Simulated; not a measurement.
# YSe, a composed functional: a self-consistent calculation at fixed positions

Program: an electronic-structure code (development build), plane waves with its own PAW datasets. The cell is a known structure type with other elements put in, at an estimated volume, with no exact symmetry. It was generated, and needn't be a real material.

## Input

Lengths are in Å, energies in eV and positions fractional. Keys for the starting density, mixing and convergence are left out.

```yaml
crystal:
  lattice:
    - [0.01172594, 2.87840958, 2.84545834]
    - [2.88751987, -0.01055464, 2.86773891]
    - [2.87592496, 2.88909526, 0.00104026]
  atoms:
    - { symbol: "Y", position: [0.45096, 0.558297, 0.466872] }
    - { symbol: Se, position: [0.97663, 0.999743, 0.020885] }
kpoints:
  mp_grid: { grid: [5, 5, 5], shift: [0.5, 0.0, 0.5] }
magnetization:
  spin_polarized: false
scf:
  occupations: { method: fermi_dirac }
  lower_state_search: "off"
hamiltonian:
  pseudopotentials: { kind: paw }
  xc:
    exchange: { pbe: { weight: 1.0, kappa: 0.819, mu: 0.2755 } }
    correlation: lyp
basis:
  ecutwfc: 420
```

## Result

- Free energy: -9381.7470 eV per cell, -4690.8735 eV per atom (its zero depends on the PAW datasets)
- Energy extrapolated to zero smearing: -9381.7249 eV per cell
- Valence electrons: 27
- k-points at the start of the run: 63
- Spin: not polarised

Electrons near each atom are the smooth valence density's integral over a sphere (radii in Å: Y 1.40, Se 1.40). The spheres may overlap, only waves up to 11 Å⁻¹ are summed, and the values aren't ionic charges.

| Atom | Electrons |
|---|---|
| Y 1 | 8.98 |
| Se 2 | 15.32 |

Long-wave Fourier components of the smooth valence density, as its integral over the cell times exp(-iG·r), in electrons:

| h k l | d, Å | Re | Im |
|---|---|---|---|
| 0 1 0 | 3.335 | 6.19 | 2.17 |
| 1 1 1 | 3.319 | 5.86 | -0.69 |
| 0 0 1 | 3.317 | 5.81 | -2.77 |
| 1 0 0 | 3.301 | 5.94 | -0.08 |
| 1 0 1 | 2.889 | 15.1 | 2.68 |
| 0 1 1 | 2.876 | 15.5 | -2.17 |
| 1 1 0 | 2.856 | 15.4 | 1.27 |
| 0 1 -1 | 2.039 | 10.3 | -0.53 |
| 1 1 2 | 2.038 | 10.6 | 0.12 |
| 1 -1 0 | 2.038 | 10.2 | 2.97 |
| 1 2 1 | 2.035 | 10.8 | -0.48 |
| 2 1 1 | 2.024 | 10.4 | 2.56 |
| 1 0 -1 | 2.018 | 10.4 | 2.45 |
| 1 -1 1 | 1.744 | 5.34 | -1.51 |

This state isn't known to be the ground state.
